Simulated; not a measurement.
# SrWF6, PBE with spin-orbit coupling: a self-consistent calculation at fixed positions

Program: an electronic-structure code (development build), plane waves with its own PAW datasets. The cell is a known structure type with other elements put in, at an estimated volume. It was generated, and needn't be a real material.

## Input

Lengths are in Å, energies in eV and positions fractional. Keys for the starting density, mixing and convergence are left out.

```yaml
crystal:
  lattice:
    - [3.621127, 2.090661, 2.271441]
    - [-3.621127, 2.090661, 2.271441]
    - [0.0, -4.181322, 2.271441]
  atoms:
    - { symbol: Sr, position: [0.5, 0.5, 0.5] }
    - { symbol: W, position: [0.0, 0.0, 0.0], spin: 1, spin_axis: [0.0, -0.87871, 0.47735] }
    - { symbol: F, position: [0.276, 0.916, 0.276] }
    - { symbol: F, position: [0.276, 0.276, 0.916] }
    - { symbol: F, position: [0.916, 0.276, 0.276] }
    - { symbol: F, position: [0.724, 0.084, 0.724] }
    - { symbol: F, position: [0.084, 0.724, 0.724] }
    - { symbol: F, position: [0.724, 0.724, 0.084] }
kpoints:
  mp_grid: { grid: [4, 4, 4], shift: [0.5, 0.5, 0.5] }
magnetization:
  noncollinear: true
  spin_orbit: true
scf:
  occupations: { method: fermi_dirac }
hamiltonian:
  pseudopotentials: { kind: paw_fr }
  xc: pbe
basis:
  ecutwfc: 420
```

## Result

- Free energy: -18809.4349 eV per cell, -2351.1794 eV per atom (its zero depends on the PAW datasets)
- Energy extrapolated to zero smearing: -18809.3829 eV per cell
- Valence electrons: 66
- k-points at the start of the run: 20
- Spin: spinor wavefunctions
- Total spin moment of the cell: about (0.0, 0.0, 1.9) μB

Electrons near each atom are the smooth valence density's integral over a sphere (radii in Å: Sr 1.40, W 1.40, F 0.96). The spheres may overlap, only waves up to 11 Å⁻¹ are summed, and the values aren't ionic charges. The spin moments are the program's own, under a smooth weight round each atom that overlaps its neighbours', so an atom can show some of a neighbour's spin and they needn't add up to the total.

| Atom | Electrons | Spin moment (x, y, z), μB |
|---|---|---|
| Sr 1 | 7.93 | 0.00, 0.00, 0.01 |
| W 2 | 14.39 | 0.00, 0.00, 1.15 |
| F 3 | 6.83 | 0.01, 0.00, 0.19 |
| F 4 | 6.83 | 0.00, 0.01, 0.19 |
| F 5 | 6.83 | -0.01, 0.00, 0.19 |
| F 6 | 6.83 | 0.01, 0.00, 0.19 |
| F 7 | 6.83 | -0.01, 0.00, 0.19 |
| F 8 | 6.83 | 0.00, 0.01, 0.19 |

Long-wave Fourier components of the smooth valence density, as its integral over the cell times exp(-iG·r), in electrons:

| h k l | d, Å | Re | Im |
|---|---|---|---|
| 0 0 1 | 4.615 | 10.3 | 0.00 |
| 1 0 0 | 4.615 | 10.3 | 0.00 |
| 0 1 0 | 4.615 | 10.3 | 0.00 |
| 0 1 -1 | 3.621 | 10.9 | 0.00 |
| 1 0 -1 | 3.621 | 10.9 | 0.00 |
| 1 -1 0 | 3.621 | 10.9 | 0.00 |
| 1 1 0 | 2.994 | 9.26 | 0.00 |
| 1 0 1 | 2.994 | 9.26 | 0.00 |
| 0 1 1 | 2.994 | 9.26 | 0.00 |
| 1 1 -1 | 2.849 | 14.0 | 0.00 |
| 1 -1 1 | 2.849 | 14.0 | 0.00 |
| 1 -1 -1 | 2.849 | 14.0 | 0.00 |
| 0 0 2 | 2.307 | -4.53 | 0.00 |
| 2 0 0 | 2.307 | -4.53 | 0.00 |

This state isn't known to be the ground state.
